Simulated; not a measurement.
# Ge3Er, PBE: a self-consistent calculation at fixed positions

Program: an electronic-structure code (development build), plane waves with its own PAW datasets. The cell is a known structure type with other elements put in, then strained and with its atoms displaced. It was generated, and needn't be a real material.

## Input

Lengths are in Å, energies in eV and positions fractional. Keys for the starting density, mixing and convergence are left out.

```yaml
crystal:
  lattice:
    - [4.203701, -0.04221, -0.006344]
    - [-0.04221, 4.218369, 0.027747]
    - [-0.006344, 0.027747, 4.202862]
  atoms:
    - { symbol: Ge, position: [0.011907, 0.539046, 0.475228], spin: 0.0 }
    - { symbol: Ge, position: [0.487288, 0.997605, 0.51265], spin: 0.0 }
    - { symbol: Ge, position: [0.523878, 0.491312, 0.053061], spin: 0.0 }
    - { symbol: Er, position: [0.993676, 0.04719, 0.012409], spin: 3.0 }
kpoints:
  mp_grid: { grid: [4, 4, 4], shift: [0.5, 0.5, 0.5] }
magnetization:
  spin_polarized: true
scf:
  occupations: { method: fermi_dirac, width: 0.012 }
hamiltonian:
  pseudopotentials: { kind: paw }
  xc: pbe
basis:
  ecutwfc: 420
```

## Result

- Free energy: -24973.3891 eV per cell, -6243.3473 eV per atom (its zero depends on the PAW datasets)
- Energy extrapolated to zero smearing: -24973.3880 eV per cell
- Valence electrons: 64
- k-points at the start of the run: 32
- Spin: collinear
- Total spin moment of the cell: about 2.2 μB

Electrons near each atom are the smooth valence density's integral over a sphere (radii in Å: Ge 1.40, Er 1.40). The spheres may overlap, only waves up to 11 Å⁻¹ are summed, and the values aren't ionic charges. The spin moments are the program's own, from other spheres that don't overlap.

| Atom | Electrons | Spin moment, μB |
|---|---|---|
| Ge 1 | 12.97 | -0.04 |
| Ge 2 | 12.93 | -0.04 |
| Ge 3 | 12.98 | -0.03 |
| Er 4 | 20.14 | 2.45 |

Long-wave Fourier components of the smooth valence density, as its integral over the cell times exp(-iG·r), in electrons:

| h k l | d, Å | Re | Im |
|---|---|---|---|
| 0 1 0 | 4.218 | 5.62 | -2.80 |
| 1 0 0 | 4.203 | 6.15 | 0.64 |
| 0 0 1 | 4.203 | 5.53 | -5.90 |
| 1 -1 0 | 3.007 | 3.93 | 0.56 |
| 0 1 1 | 2.997 | 4.13 | -2.91 |
| 1 0 -1 | 2.976 | 4.94 | 3.70 |
| 1 0 1 | 2.968 | 5.84 | 3.13 |
| 0 1 -1 | 2.958 | 4.37 | -11.4 |
| 1 1 0 | 2.948 | 4.72 | -2.44 |
| 1 -1 -1 | 2.459 | 36.8 | 7.47 |
| 1 -1 1 | 2.433 | 35.6 | 1.41 |
| 1 1 1 | 2.421 | 36.0 | -8.79 |
| 1 1 -1 | 2.405 | 35.8 | -2.58 |
| 0 2 0 | 2.109 | 30.7 | -8.51 |

This state isn't known to be the ground state. An open f shell has many self-consistent states, and a run often ends in a higher one.
